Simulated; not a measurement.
# Ti2In2Au4, r2SCAN: a self-consistent calculation at fixed positions

Program: an electronic-structure code (development build), plane waves with its own PAW datasets. The cell is strained, with displaced atoms. It was generated, and needn't be a real material.

## Input

Lengths are in Å, energies in eV and positions fractional. Keys for the starting density, mixing and convergence are left out.

```yaml
crystal:
  lattice:
    - [-3.285471, 0.043077, 3.326989]
    - [3.24797, -0.015004, 3.289488]
    - [-0.058081, 6.639271, 0.028073]
  atoms:
    - { symbol: Ti, position: [0.963899, 0.946237, 0.477914] }
    - { symbol: Ti, position: [0.454441, 0.546851, 0.990557] }
    - { symbol: In, position: [0.002555, 0.020246, 0.973915] }
    - { symbol: In, position: [0.504195, 0.512606, 0.490258] }
    - { symbol: Au, position: [0.941733, 0.539229, 0.251461] }
    - { symbol: Au, position: [0.507428, 0.990525, 0.712689] }
    - { symbol: Au, position: [0.055359, 0.557688, 0.779833] }
    - { symbol: Au, position: [0.542612, 0.947402, 0.25567] }
kpoints:
  mp_grid: { grid: [4, 4, 3], shift: [0.0, 0.0, 0.5] }
magnetization:
  spin_polarized: false
scf:
  occupations: { method: fermi_dirac }
  lower_state_search: "off"
hamiltonian:
  pseudopotentials: { kind: paw }
  xc: r2scan
basis:
  ecutwfc: 500
```

## Result

- Free energy: -68886.5032 eV per cell, -8610.8129 eV per atom (its zero depends on the PAW datasets)
- Energy extrapolated to zero smearing: -68886.4450 eV per cell
- Valence electrons: 126
- k-points at the start of the run: 26
- Spin: not polarised

Electrons near each atom are the smooth valence density's integral over a sphere (radii in Å: Ti 1.40, In 1.40, Au 1.40). The spheres may overlap, only waves up to 11 Å⁻¹ are summed, and the values aren't ionic charges.

| Atom | Electrons |
|---|---|
| Ti 1 | 11.02 |
| Ti 2 | 10.93 |
| In 3 | 11.64 |
| In 4 | 11.73 |
| Au 5 | 18.16 |
| Au 6 | 18.06 |
| Au 7 | 18.18 |
| Au 8 | 18.17 |

Long-wave Fourier components of the smooth valence density, as its integral over the cell times exp(-iG·r), in electrons:

| h k l | d, Å | Re | Im |
|---|---|---|---|
| 0 0 1 | 6.638 | -1.60 | -0.43 |
| 1 0 0 | 4.675 | -1.24 | 4.62 |
| 0 1 0 | 4.622 | 0.45 | 20.5 |
| 1 0 1 | 3.856 | 20.9 | -5.93 |
| 0 1 -1 | 3.805 | -7.01 | -3.15 |
| 1 0 -1 | 3.789 | -5.56 | -6.06 |
| 0 1 1 | 3.782 | -1.51 | -0.15 |
| 0 0 2 | 3.319 | -17.5 | 6.83 |
| 1 1 0 | 3.308 | -17.0 | 8.00 |
| 1 -1 0 | 3.266 | -15.5 | 5.79 |
| 1 1 1 | 2.971 | -6.14 | 0.81 |
| 1 -1 1 | 2.951 | -1.91 | 1.26 |
| 1 1 -1 | 2.951 | 11.4 | -6.23 |
| 1 -1 -1 | 2.910 | 1.35 | 8.03 |

This state isn't known to be the ground state.
